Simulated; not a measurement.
# Ni4Sn4, a composed functional: a self-consistent calculation at fixed positions

Program: an electronic-structure code (development build), plane waves with its own PAW datasets. The system is an isolated atom, molecule or cluster in a periodic box.

## Input

Lengths are in Å, energies in eV and positions fractional. Keys for the starting density, mixing and convergence are left out.

```yaml
crystal:
  lattice:
    - [16.903086, 0.0, 0.0]
    - [0.0, 16.903086, 0.0]
    - [0.0, 0.0, 16.903086]
  atoms:
    - { symbol: Ni, position: [0.5, 0.5, 0.5] }
    - { symbol: Sn, position: [0.5, 0.37470044, 0.422319356] }
    - { symbol: Sn, position: [0.459472073, 0.5, 0.638098923] }
    - { symbol: Sn, position: [0.5, 0.62529956, 0.422319356] }
    - { symbol: Ni, position: [0.5, 0.75059912, 0.5] }
    - { symbol: Ni, position: [0.459472073, 0.62529956, 0.284220433] }
    - { symbol: Sn, position: [0.459472073, 0.75059912, 0.638098923] }
    - { symbol: Ni, position: [0.459472073, 0.37470044, 0.284220433] }
kpoints:
  mp_grid: { grid: [1, 1, 1], shift: [0.0, 0.0, 0.0] }
magnetization:
  spin_polarized: false
scf:
  occupations: { method: fermi_dirac }
  lower_state_search: "off"
hamiltonian:
  pseudopotentials: { kind: paw }
  xc: { exchange: rpbe, correlation: lyp }
basis:
  ecutwfc: 420
```

## Result

- Free energy: -47487.6504 eV per cell, -5935.9563 eV per atom (its zero depends on the PAW datasets)
- Energy extrapolated to zero smearing: -47487.3562 eV per cell
- Valence electrons: 128
- k-points at the start of the run: 1
- Spin: not polarised

Electrons near each atom are the smooth valence density's integral over a sphere (radii in Å: Ni 1.38, Sn 1.40). The spheres may overlap, only waves up to 11 Å⁻¹ are summed, and the values aren't ionic charges.

| Atom | Electrons |
|---|---|
| Ni 1 | 17.53 |
| Sn 2 | 12.17 |
| Sn 3 | 12.05 |
| Sn 4 | 12.27 |
| Ni 5 | 17.33 |
| Ni 6 | 17.10 |
| Sn 7 | 12.06 |
| Ni 8 | 17.11 |

Long-wave Fourier components of the smooth valence density, as its integral over the cell times exp(-iG·r), in electrons:

| h k l | d, Å | Re | Im |
|---|---|---|---|
| 0 0 1 | 16.903 | -85.2 | -26.9 |
| 0 1 0 | 16.903 | -75.9 | 31.5 |
| 1 0 0 | 16.903 | -124 | -15.8 |
| 0 1 1 | 11.952 | 38.1 | -3.29 |
| 0 1 -1 | 11.952 | 58.4 | -49.3 |
| 1 0 1 | 11.952 | 79.4 | 32.5 |
| 1 0 -1 | 11.952 | 86.6 | -19.9 |
| 1 1 0 | 11.952 | 76.8 | -21.0 |
| 1 -1 0 | 11.952 | 70.1 | 40.2 |
| 1 1 1 | 9.759 | -36.0 | 2.38 |
| 1 1 -1 | 9.759 | -62.4 | 42.0 |
| 1 -1 1 | 9.759 | -51.0 | -54.0 |
| 1 -1 -1 | 9.759 | -38.8 | -4.29 |
| 0 0 2 | 8.451 | 13.5 | 10.6 |

This state isn't known to be the ground state.
